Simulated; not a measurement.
# Cu2Ni2Sb4, PBE: a self-consistent calculation at fixed positions

Program: an electronic-structure code (development build), plane waves with its own PAW datasets. The cell is disordered. It was generated, and needn't be a real material.

## Input

Lengths are in Å, energies in eV and positions fractional. Keys for the starting density, mixing and convergence are left out.

```yaml
crystal:
  lattice:
    - [5.10528, -0.453339, 1.080562]
    - [0.142664, 5.976818, 0.763966]
    - [-0.62477, -0.936027, 5.107256]
  atoms:
    - { symbol: Cu, position: [0.054701, 0.942991, 0.514974] }
    - { symbol: Cu, position: [0.965324, 0.22067, 0.117937] }
    - { symbol: Ni, position: [0.489386, 0.40354, 0.191884] }
    - { symbol: Ni, position: [0.660462, 0.193388, 0.724676] }
    - { symbol: Sb, position: [0.619453, 0.86534, 0.070653] }
    - { symbol: Sb, position: [0.516904, 0.733323, 0.572736] }
    - { symbol: Sb, position: [0.106733, 0.668329, 0.064465] }
    - { symbol: Sb, position: [0.057081, 0.476148, 0.562015] }
kpoints:
  mp_grid: { grid: [4, 3, 4], shift: [0.5, 0.0, 0.5] }
magnetization:
  spin_polarized: false
scf:
  occupations: { method: fermi_dirac }
  lower_state_search: "off"
hamiltonian:
  pseudopotentials: { kind: paw }
  xc: pbe
basis:
  ecutwfc: 420
```

## Result

- Free energy: -50862.9445 eV per cell, -6357.8681 eV per atom (its zero depends on the PAW datasets)
- Energy extrapolated to zero smearing: -50862.8596 eV per cell
- Valence electrons: 134
- k-points at the start of the run: 24
- Spin: not polarised

Electrons near each atom are the smooth valence density's integral over a sphere (radii in Å: Cu 1.40, Ni 1.38, Sb 1.40). The spheres may overlap, only waves up to 11 Å⁻¹ are summed, and the values aren't ionic charges.

| Atom | Electrons |
|---|---|
| Cu 1 | 18.29 |
| Cu 2 | 18.29 |
| Ni 3 | 17.29 |
| Ni 4 | 17.25 |
| Sb 5 | 13.18 |
| Sb 6 | 13.22 |
| Sb 7 | 13.19 |
| Sb 8 | 13.13 |

Long-wave Fourier components of the smooth valence density, as the integral over the cell of the density times exp(-iG·r), in electrons:

| h k l | d, Å | Re | Im |
|---|---|---|---|
| 0 1 0 | 6.015 | 0.04 | -4.70 |
| 1 0 0 | 5.209 | 8.04 | 8.34 |
| 0 0 1 | 5.196 | -1.20 | -9.16 |
| 0 1 -1 | 4.040 | -3.53 | -21.3 |
| 1 -1 0 | 4.000 | -6.92 | 17.3 |
| 1 1 0 | 3.878 | 24.0 | 7.88 |
| 1 0 1 | 3.875 | -16.0 | 4.62 |
| 0 1 1 | 3.832 | -8.07 | 0.32 |
| 1 0 -1 | 3.510 | 2.52 | 11.8 |
| 1 -1 1 | 3.355 | -3.40 | -11.3 |
| 1 1 1 | 3.168 | -12.1 | 0.70 |
| 1 1 -1 | 3.051 | -0.99 | 9.22 |
| 1 -1 -1 | 3.012 | -10.9 | 32.9 |
| 0 2 0 | 3.007 | -14.0 | 10.1 |

This state isn't known to be the ground state. Spin polarisation was switched off, and a magnetic state may lie much lower.
